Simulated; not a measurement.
# WEu2Cl6, r2SCAN: a self-consistent calculation at fixed positions

Program: an electronic-structure code (development build), plane waves with its own PAW datasets. The cell is a known structure type with other elements put in, at an estimated volume. It was generated, and needn't be a real material.

## Input

Lengths are in Å, energies in eV and positions fractional. Keys for the starting density, mixing and convergence are left out.

```yaml
crystal:
  lattice:
    - [0.0, 4.962903, 4.962903]
    - [4.962903, 0.0, 4.962903]
    - [4.962903, 4.962903, 0.0]
  atoms:
    - { symbol: W, position: [0.0, 0.0, 0.0] }
    - { symbol: Eu, position: [0.25, 0.25, 0.25] }
    - { symbol: Eu, position: [0.75, 0.75, 0.75] }
    - { symbol: Cl, position: [0.2312, 0.7688, 0.7688] }
    - { symbol: Cl, position: [0.7688, 0.2312, 0.7688] }
    - { symbol: Cl, position: [0.7688, 0.2312, 0.2312] }
    - { symbol: Cl, position: [0.2312, 0.7688, 0.2312] }
    - { symbol: Cl, position: [0.7688, 0.7688, 0.2312] }
    - { symbol: Cl, position: [0.2312, 0.2312, 0.7688] }
kpoints:
  mp_grid: { grid: [3, 3, 3], shift: [0.0, 0.0, 0.0] }
magnetization:
  spin_polarized: false
scf:
  occupations: { method: methfessel_paxton, width: 0.2753 }
hamiltonian:
  pseudopotentials: { kind: paw }
  xc: r2scan
basis:
  ecutwfc: 500
```

## Result

- Free energy: -34455.5439 eV per cell, -3828.3938 eV per atom (its zero depends on the PAW datasets)
- Energy extrapolated to zero smearing: -34455.5098 eV per cell
- Valence electrons: 90
- k-points at the start of the run: 14 (the crystal's symmetry wasn't imposed)
- Spin: not polarised

Electrons near each atom are the smooth valence density's integral over a sphere (radii in Å: W 1.40, Eu 1.40, Cl 1.28). The spheres may overlap, only waves up to 11 Å⁻¹ are summed, and the values aren't ionic charges.

| Atom | Electrons |
|---|---|
| W 1 | 13.06 |
| Eu 2 | 14.65 |
| Eu 3 | 14.65 |
| Cl 4 | 6.34 |
| Cl 5 | 6.34 |
| Cl 6 | 6.34 |
| Cl 7 | 6.34 |
| Cl 8 | 6.34 |
| Cl 9 | 6.34 |

Long-wave Fourier components of the smooth valence density, as its integral over the cell times exp(-iG·r), in electrons:

| h k l | d, Å | Re | Im |
|---|---|---|---|
| 0 0 1 | 5.731 | 15.6 | 0.00 |
| 0 1 0 | 5.731 | 15.6 | 0.00 |
| 1 0 0 | 5.731 | 15.6 | 0.00 |
| 1 1 1 | 5.731 | 15.6 | 0.00 |
| 0 1 1 | 4.963 | -4.09 | 0.00 |
| 1 0 1 | 4.963 | -4.09 | 0.00 |
| 1 1 0 | 4.963 | -4.09 | 0.00 |
| 1 2 1 | 3.509 | 22.5 | 0.00 |
| 2 1 1 | 3.509 | 22.5 | 0.00 |
| 0 1 -1 | 3.509 | 22.5 | 0.00 |
| 1 0 -1 | 3.509 | 22.5 | 0.00 |
| 1 1 2 | 3.509 | 22.5 | 0.00 |
| 1 -1 0 | 3.509 | 22.5 | 0.00 |
| 1 1 -1 | 2.993 | 6.63 | 0.00 |

This state isn't known to be the ground state.
